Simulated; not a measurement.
# Li2O4H6, PBE: a self-consistent calculation at fixed positions

Program: an electronic-structure code (development build), plane waves with its own PAW datasets. The cell is strained, with displaced atoms. It was generated, and needn't be a real material.

## Input

Lengths are in Å, energies in eV and positions fractional. Keys for the starting density, mixing and convergence are left out.

```yaml
crystal:
  lattice:
    - [3.71429, 4.055416, -0.04284]
    - [3.681066, -4.025752, 0.01814]
    - [1.105399, 0.026423, -2.995262]
  atoms:
    - { symbol: Li, position: [0.357814, 0.66159, 0.46302] }
    - { symbol: Li, position: [0.661534, 0.354383, 0.515277] }
    - { symbol: O, position: [0.28892, 0.269208, 0.626545] }
    - { symbol: O, position: [0.689535, 0.697238, 0.46629] }
    - { symbol: O, position: [0.220376, 0.804884, 0.005154] }
    - { symbol: O, position: [0.83031, 0.212025, 0.968165] }
    - { symbol: H, position: [0.258955, 0.244873, 0.334645] }
    - { symbol: H, position: [0.743795, 0.732937, 0.703035] }
    - { symbol: H, position: [0.247693, 0.991397, 0.839485] }
    - { symbol: H, position: [0.025295, 0.75044, 0.125797] }
    - { symbol: H, position: [0.745748, 0.009457, 0.169369] }
    - { symbol: H, position: [0.990721, 0.23314, 0.859812] }
kpoints:
  mp_grid: { grid: [4, 4, 6], shift: [0.5, 0.0, 0.0] }
magnetization:
  spin_polarized: false
scf:
  occupations: { method: fermi_dirac, width: 0.032 }
  lower_state_search: "off"
hamiltonian:
  pseudopotentials: { kind: paw }
  xc: pbe
basis:
  ecutwfc: 420
```

## Result

- Free energy: -2778.7040 eV per cell, -231.5587 eV per atom (its zero depends on the PAW datasets)
- Energy extrapolated to zero smearing: -2778.7040 eV per cell
- Valence electrons: 36
- k-points at the start of the run: 48
- Spin: not polarised

Electrons near each atom are the smooth valence density's integral over a sphere (radii in Å: Li 1.40, O 0.95, H 0.66). The spheres may overlap, only waves up to 11 Å⁻¹ are summed, and the values aren't ionic charges.

| Atom | Electrons |
|---|---|
| Li 1 | 3.88 |
| Li 2 | 3.73 |
| O 3 | 5.84 |
| O 4 | 5.90 |
| O 5 | 5.97 |
| O 6 | 6.04 |
| H 7 | 0.93 |
| H 8 | 1.16 |
| H 9 | 0.99 |
| H 10 | 0.90 |
| H 11 | 0.72 |
| H 12 | 1.45 |

Long-wave Fourier components of the smooth valence density, as its integral over the cell times exp(-iG·r), in electrons:

| h k l | d, Å | Re | Im |
|---|---|---|---|
| 1 0 0 | 5.266 | -1.10 | -0.74 |
| 0 1 0 | 5.254 | -0.54 | -0.32 |
| 1 -1 0 | 4.040 | 1.77 | 0.43 |
| 1 1 0 | 3.465 | 4.49 | -4.10 |
| 0 0 1 | 2.991 | -1.72 | 2.91 |
| 1 0 1 | 2.976 | 10.8 | -1.55 |
| 0 1 1 | 2.942 | 12.4 | -0.89 |
| 1 1 1 | 2.799 | 11.5 | -1.46 |
| 2 0 0 | 2.633 | -14.9 | 1.17 |
| 0 2 0 | 2.627 | -16.3 | -0.92 |
| 2 -1 0 | 2.513 | -7.21 | 1.43 |
| 1 -2 0 | 2.508 | -5.11 | 0.72 |
| 1 -1 1 | 2.421 | -11.5 | 2.44 |
| 1 -1 -1 | 2.387 | -12.0 | -0.85 |

This state isn't known to be the ground state.
